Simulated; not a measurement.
# TaC, PBE: a self-consistent calculation at fixed positions

Program: an electronic-structure code (development build), plane waves with its own PAW datasets. The cell is a known structure type with other elements put in, then strained and with its atoms displaced. It was generated, and needn't be a real material.

## Input

Lengths are in Å, energies in eV and positions fractional. Keys for the starting density, mixing and convergence are left out.

```yaml
crystal:
  lattice:
    - [-0.017376, 2.187347, 2.196294]
    - [2.24275, -0.057678, 2.236597]
    - [2.215488, 2.200387, -0.030416]
  atoms:
    - { symbol: Ta, position: [0.870193, 0.093654, 0.023476] }
    - { symbol: C, position: [0.407543, 0.404014, 0.564873] }
kpoints:
  mp_grid: { grid: [7, 7, 7], shift: [0.5, 0.5, 0.5] }
magnetization:
  spin_polarized: false
scf:
  occupations: { method: gaussian, width: 0.0969 }
  lower_state_search: "off"
hamiltonian:
  pseudopotentials: { kind: paw }
  xc: pbe
basis:
  ecutwfc: 420
```

## Result

- Free energy: -10182.8741 eV per cell, -5091.4370 eV per atom (its zero depends on the PAW datasets)
- Energy extrapolated to zero smearing: -10182.8720 eV per cell
- Valence electrons: 17
- k-points at the start of the run: 172
- Spin: not polarised

Electrons near each atom are the smooth valence density's integral over a sphere (radii in Å: Ta 1.40, C 1.06). The spheres may overlap, only waves up to 11 Å⁻¹ are summed, and the values aren't ionic charges.

| Atom | Electrons |
|---|---|
| Ta 1 | 11.97 |
| C 2 | 4.30 |

Long-wave Fourier components of the smooth valence density, as its integral over the cell times exp(-iG·r), in electrons:

| h k l | d, Å | Re | Im |
|---|---|---|---|
| 0 1 0 | 2.624 | 2.91 | -4.36 |
| 0 0 1 | 2.582 | 3.47 | 0.04 |
| 1 0 0 | 2.561 | 1.96 | 2.79 |
| 1 1 1 | 2.535 | 3.87 | -1.03 |
| 0 1 1 | 2.237 | 4.77 | -2.54 |
| 1 1 0 | 2.231 | 4.74 | 2.47 |
| 1 0 1 | 2.221 | 4.92 | 2.91 |
| 0 1 -1 | 1.600 | 2.08 | -0.24 |
| 1 -1 0 | 1.592 | 0.98 | 1.84 |
| 1 2 1 | 1.583 | 1.73 | -0.27 |
| 1 0 -1 | 1.577 | 1.31 | 1.92 |
| 1 1 2 | 1.561 | 2.30 | 0.10 |
| 2 1 1 | 1.550 | 1.18 | 1.89 |
| 0 2 1 | 1.361 | 0.15 | -1.29 |

This state isn't known to be the ground state.
